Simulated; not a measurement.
# O2Er2Se, B3LYP: a self-consistent calculation at fixed positions

Program: an electronic-structure code (development build), plane waves with its own PAW datasets. The cell matches entry 2310837 of the Crystallography Open Database, at 0.999 times its volume per atom.

## Input

Lengths are in Å, energies in eV and positions fractional. Keys for the starting density, mixing and convergence are left out.

```yaml
crystal:
  lattice:
    - [3.790265, 0.0, 0.0]
    - [-1.895132, 3.282467, 0.0]
    - [0.0, 0.0, 6.739914]
  atoms:
    - { symbol: O, position: [0.3333, 0.6667, 0.62] }
    - { symbol: O, position: [0.6667, 0.3333, 0.38] }
    - { symbol: Er, position: [0.3333, 0.6667, 0.29], spin: 3.0 }
    - { symbol: Er, position: [0.6667, 0.3333, 0.71], spin: -3.0 }
    - { symbol: Se, position: [0.0, 0.0, 0.0] }
kpoints:
  mp_grid: { grid: [6, 6, 3], shift: [0, 0, 0] }
magnetization:
  spin_polarized: true
scf:
  occupations: { method: fermi_dirac }
hamiltonian:
  pseudopotentials: { kind: paw }
  xc: b3lyp
basis:
  ecutwfc: 420
```

## Result

- Free energy: -30828.3921 eV per cell, -6165.6784 eV per atom (its zero depends on the PAW datasets)
- Energy extrapolated to zero smearing: -30828.3921 eV per cell
- Valence electrons: 72
- k-points at the start of the run: 34
- Spin: collinear
- Total spin moment of the cell: about 0.0 μB

Electrons near each atom are the smooth valence density's integral over a sphere (radii in Å: O 0.95, Er 1.40, Se 1.40). The spheres may overlap, only waves up to 11 Å⁻¹ are summed, and the values aren't ionic charges. The spin moments are the program's own, from other spheres that don't overlap.

| Atom | Electrons | Spin moment, μB |
|---|---|---|
| O 1 | 5.79 | 0.00 |
| O 2 | 5.79 | 0.00 |
| Er 3 | 19.93 | 2.96 |
| Er 4 | 19.93 | -2.96 |
| Se 5 | 15.33 | 0.00 |

Long-wave Fourier components of the smooth valence density, as its integral over the cell times exp(-iG·r), in electrons:

| h k l | d, Å | Re | Im |
|---|---|---|---|
| 0 0 1 | 6.740 | -3.38 | 0.00 |
| 0 0 2 | 3.370 | -14.6 | 0.00 |
| 1 0 0 | 3.283 | -8.49 | 0.00 |
| 0 1 0 | 3.283 | -8.49 | 0.00 |
| 1 -1 0 | 3.283 | -8.51 | 0.00 |
| 1 0 1 | 2.951 | -0.66 | 0.00 |
| 1 0 -1 | 2.951 | 36.2 | 0.00 |
| 0 1 1 | 2.951 | 36.2 | 0.00 |
| 0 1 -1 | 2.951 | -0.66 | 0.00 |
| 1 -1 1 | 2.951 | 36.2 | 0.00 |
| 1 -1 -1 | 2.951 | -0.64 | 0.00 |
| 0 1 2 | 2.351 | 15.8 | 0.00 |
| 0 1 -2 | 2.351 | 22.8 | 0.00 |
| 1 0 2 | 2.351 | 22.8 | 0.00 |

This state isn't known to be the ground state. A hybrid can settle in a wrong state on a partly filled d or f shell, so these values are doubtful.
